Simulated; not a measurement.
# SrF2, r2SCAN: a self-consistent calculation at fixed positions

Program: an electronic-structure code (development build), plane waves with its own PAW datasets. The cell is strained, with displaced atoms. It was generated, and needn't be a real material.

## Input

Lengths are in Å, energies in eV and positions fractional. Keys for the starting density, mixing and convergence are left out.

```yaml
crystal:
  lattice:
    - [0.020174, 2.9294, 2.932716]
    - [2.921126, -0.025, 2.97789]
    - [2.938591, 2.992039, -0.042465]
  atoms:
    - { symbol: Sr, position: [0.965752, 0.040181, 0.990062] }
    - { symbol: F, position: [0.226655, 0.241913, 0.271511] }
    - { symbol: F, position: [0.74154, 0.735057, 0.763841] }
kpoints:
  mp_grid: { grid: [5, 5, 5], shift: [0.0, 0.0, 0.5] }
magnetization:
  spin_polarized: false
scf:
  occupations: { method: fermi_dirac }
  lower_state_search: "off"
hamiltonian:
  pseudopotentials: { kind: paw }
  xc: r2scan
basis:
  ecutwfc: 500
```

## Result

- Free energy: -5181.4449 eV per cell, -1727.1483 eV per atom (its zero depends on the PAW datasets)
- Energy extrapolated to zero smearing: -5181.4449 eV per cell
- Valence electrons: 24
- k-points at the start of the run: 63
- Spin: not polarised

Electrons near each atom are the smooth valence density's integral over a sphere (radii in Å: Sr 1.40, F 0.96). The spheres may overlap, only waves up to 11 Å⁻¹ are summed, and the values aren't ionic charges.

| Atom | Electrons |
|---|---|
| Sr 1 | 8.01 |
| F 2 | 6.74 |
| F 3 | 6.74 |

Long-wave Fourier components of the smooth valence density, as the integral over the cell of the density times exp(-iG·r), in electrons:

| h k l | d, Å | Re | Im |
|---|---|---|---|
| 0 0 1 | 3.460 | 5.15 | 0.36 |
| 0 1 0 | 3.433 | 4.98 | -1.35 |
| 1 1 1 | 3.396 | 5.34 | 0.14 |
| 1 0 0 | 3.365 | 5.74 | 1.18 |
| 1 1 0 | 2.976 | -6.35 | -2.09 |
| 1 0 1 | 2.972 | -6.68 | 1.40 |
| 0 1 1 | 2.920 | -6.55 | -0.43 |
| 0 1 -1 | 2.135 | 11.1 | 0.74 |
| 1 1 2 | 2.096 | 11.0 | -0.20 |
| 1 2 1 | 2.085 | 10.8 | 0.54 |
| 1 0 -1 | 2.083 | 10.7 | 2.14 |
| 2 1 1 | 2.072 | 10.7 | 1.94 |
| 1 -1 0 | 2.070 | 10.6 | 1.36 |
| 1 0 2 | 1.810 | 1.66 | 0.57 |

This state isn't known to be the ground state.
